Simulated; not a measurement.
# NiI2, HSE06: a self-consistent calculation at fixed positions

Program: an electronic-structure code (development build), plane waves with its own PAW datasets. The cell is strained, with displaced atoms. It was generated, and needn't be a real material.

## Input

Lengths are in Å, energies in eV and positions fractional. Keys for the starting density, mixing and convergence are left out.

```yaml
crystal:
  lattice:
    - [3.880408, -0.016995, -0.014057]
    - [-1.954922, 3.359046, -0.007525]
    - [-1.968725, 1.097115, 6.47502]
  atoms:
    - { symbol: Ni, position: [0.924254, 0.977618, 0.011772], spin: 2.0 }
    - { symbol: I, position: [0.309817, 0.856722, 0.726547], spin: 0.0 }
    - { symbol: I, position: [0.767557, 0.215609, 0.226159], spin: 0.0 }
kpoints:
  mp_grid: { grid: [3, 3, 2], shift: [0, 0, 0] }
magnetization:
  spin_polarized: true
scf:
  occupations: { method: gaussian, width: 0.0115 }
hamiltonian:
  pseudopotentials: { kind: paw }
  xc: hse06
basis:
  ecutwfc: 420
```

## Result

The hybrid ran on the mesh above. Its free energy and density were then corrected to a 6×5×3 mesh, by adding the change that a PBE run showed between the two meshes.

- Free energy: -20873.5543 eV per cell, -6957.8514 eV per atom (its zero depends on the PAW datasets)
- Valence electrons: 52
- k-points at the start of the run: 10
- Spin: collinear
- Total spin moment of the cell: about 2.0 μB

Electrons near each atom are the smooth valence density's integral over a sphere (radii in Å: Ni 1.38, I 1.40). The spheres may overlap, only waves up to 11 Å⁻¹ are summed, and the values aren't ionic charges. The spin moments are the program's own, from other spheres that don't overlap.

| Atom | Electrons | Spin moment, μB |
|---|---|---|
| Ni 1 | 17.37 | 1.47 |
| I 2 | 15.15 | 0.14 |
| I 3 | 15.24 | 0.11 |

Long-wave Fourier components of the smooth valence density, as its integral over the cell times exp(-iG·r), in electrons:

| h k l | d, Å | Re | Im |
|---|---|---|---|
| 0 0 1 | 6.473 | 16.7 | -1.15 |
| 1 -1 -1 | 3.322 | 6.24 | 6.72 |
| 0 1 0 | 3.306 | 23.1 | -0.14 |
| 1 0 0 | 3.291 | 9.61 | 7.11 |
| 0 0 2 | 3.236 | -6.84 | -8.40 |
| 1 -1 0 | 3.182 | -7.21 | 4.93 |
| 1 0 -1 | 3.173 | -7.69 | 15.3 |
| 0 1 1 | 3.159 | -5.23 | 2.42 |
| 1 -1 -2 | 2.771 | 28.5 | 0.58 |
| 0 1 -1 | 2.769 | 28.5 | -3.38 |
| 1 0 1 | 2.741 | 30.2 | 3.33 |
| 1 0 -2 | 2.548 | 11.9 | 6.17 |
| 1 -1 1 | 2.543 | 17.1 | 3.92 |
| 0 1 2 | 2.526 | 4.86 | -0.60 |

This state isn't known to be the ground state.
